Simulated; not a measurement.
# Ba2Sb4Br, PBE: a self-consistent calculation at fixed positions

Program: an electronic-structure code (development build), plane waves with its own PAW datasets. The cell is a crystal's, with a point defect. It was generated, and needn't be a real material.

## Input

Lengths are in Å, energies in eV and positions fractional. Keys for the starting density, mixing and convergence are left out.

```yaml
crystal:
  lattice:
    - [5.184766, -0.024415, 0.032622]
    - [-0.020548, 4.523876, 0.091682]
    - [-1.833839, 0.203356, 9.539652]
  atoms:
    - { symbol: Ba, position: [0.405437, 0.181125, 0.285271] }
    - { symbol: Ba, position: [0.536824, 0.794623, 0.709359] }
    - { symbol: Sb, position: [0.841256, 0.293857, 0.990018] }
    - { symbol: Sb, position: [0.184533, 0.76059, 0.988807] }
    - { symbol: Sb, position: [0.016198, 0.309495, 0.584717] }
    - { symbol: Sb, position: [0.982812, 0.798375, 0.389911] }
    - { symbol: Br, position: [0.30935, 0.286507, 0.890602] }
kpoints:
  mp_grid: { grid: [4, 4, 2], shift: [0.5, 0.5, 0.5] }
magnetization:
  spin_polarized: false
scf:
  occupations: { method: fermi_dirac }
  lower_state_search: "off"
hamiltonian:
  pseudopotentials: { kind: paw }
  xc: pbe
total_charge: 2
basis:
  ecutwfc: 420
```

## Result

- Free energy: -40640.4626 eV per cell, -5805.7804 eV per atom (its zero depends on the PAW datasets)
- Energy extrapolated to zero smearing: -40640.4103 eV per cell
- Valence electrons: 85
- k-points at the start of the run: 16
- Spin: not polarised

Electrons near each atom are the smooth valence density's integral over a sphere (radii in Å: Ba 1.40, Sb 1.40, Br 1.40). The spheres may overlap, only waves up to 11 Å⁻¹ are summed, and the values aren't ionic charges.

| Atom | Electrons |
|---|---|
| Ba 1 | 7.32 |
| Ba 2 | 7.31 |
| Sb 3 | 13.04 |
| Sb 4 | 13.13 |
| Sb 5 | 12.98 |
| Sb 6 | 13.01 |
| Br 7 | 6.28 |

Long-wave Fourier components of the smooth valence density, as its integral over the cell times exp(-iG·r), in electrons:

| h k l | d, Å | Re | Im |
|---|---|---|---|
| 0 0 1 | 9.545 | 5.84 | 3.98 |
| 1 0 0 | 5.098 | 22.1 | -7.66 |
| 1 0 -1 | 4.882 | -6.46 | -1.13 |
| 0 0 2 | 4.772 | 21.2 | 8.76 |
| 0 1 0 | 4.521 | -0.06 | -3.47 |
| 1 0 1 | 4.190 | -6.62 | -6.00 |
| 0 1 1 | 4.152 | 1.87 | -8.03 |
| 0 1 -1 | 4.023 | -7.77 | 3.41 |
| 1 0 -2 | 3.852 | 21.0 | -1.95 |
| 1 -1 0 | 3.385 | -12.8 | -1.64 |
| 1 1 0 | 3.380 | 4.71 | -2.66 |
| 1 -1 -1 | 3.354 | 1.78 | 0.43 |
| 0 1 2 | 3.351 | -16.3 | 2.15 |
| 1 1 -1 | 3.281 | 2.01 | 0.65 |

This state isn't known to be the ground state.
